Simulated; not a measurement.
# SrCd2Sb2, ωPBEh: a self-consistent calculation at fixed positions

Program: an electronic-structure code (development build), plane waves with its own PAW datasets. The cell matches entry 7221362 of the Crystallography Open Database, at 0.972 times its volume per atom.

## Input

Lengths are in Å, energies in eV and positions fractional. Keys for the starting density, mixing and convergence are left out.

```yaml
crystal:
  lattice:
    - [2.331934, 4.039025, 0.0]
    - [-2.331934, 4.039025, 0.0]
    - [0.0, 0.0, 7.747033]
  atoms:
    - { symbol: Sr, position: [0.0, 0.0, 0.0] }
    - { symbol: Cd, position: [0.3333, 0.3334, 0.6308] }
    - { symbol: Cd, position: [0.6667, 0.6666, 0.3692] }
    - { symbol: Sb, position: [0.3333, 0.3334, 0.2508] }
    - { symbol: Sb, position: [0.6667, 0.6666, 0.7492] }
kpoints:
  mp_grid: { grid: [3, 3, 1], shift: [0, 0, 0] }
magnetization:
  spin_polarized: false
scf:
  occupations: { method: gaussian, width: 0.0967 }
hamiltonian:
  pseudopotentials: { kind: paw }
  xc: wpbeh
basis:
  ecutwfc: 420
```

## Result

The hybrid ran on the mesh above. Its free energy and density were then corrected to a 5×5×3 mesh, by adding the change that a PBE run showed between the two meshes.

- Free energy: -33030.5386 eV per cell, -6606.1077 eV per atom (its zero depends on the PAW datasets)
- Valence electrons: 80
- k-points at the start of the run: 4
- Spin: not polarised

Electrons near each atom are the smooth valence density's integral over a sphere (radii in Å: Sr 1.40, Cd 1.40, Sb 1.40). The spheres may overlap, only waves up to 11 Å⁻¹ are summed, and the values aren't ionic charges.

| Atom | Electrons |
|---|---|
| Sr 1 | 8.01 |
| Cd 2 | 18.74 |
| Cd 3 | 18.74 |
| Sb 4 | 13.27 |
| Sb 5 | 13.27 |

Long-wave Fourier components of the smooth valence density, as its integral over the cell times exp(-iG·r), in electrons:

| h k l | d, Å | Re | Im |
|---|---|---|---|
| 0 0 1 | 7.747 | -17.0 | 0.00 |
| 0 1 0 | 4.039 | -20.7 | 0.00 |
| 1 1 0 | 4.039 | -20.7 | 0.00 |
| 1 0 0 | 4.039 | -20.7 | 0.00 |
| 0 0 2 | 3.873 | -17.8 | 0.00 |
| 0 1 1 | 3.582 | 17.0 | 0.00 |
| 0 1 -1 | 3.582 | 14.4 | 0.00 |
| 1 1 1 | 3.582 | 14.4 | 0.00 |
| 1 1 -1 | 3.582 | 16.9 | 0.00 |
| 1 0 1 | 3.582 | 16.9 | 0.00 |
| 1 0 -1 | 3.582 | 14.4 | 0.00 |
| 0 1 2 | 2.796 | -8.46 | 0.00 |
| 0 1 -2 | 2.796 | 35.5 | 0.00 |
| 1 1 2 | 2.796 | 35.5 | 0.00 |

This state isn't known to be the ground state.
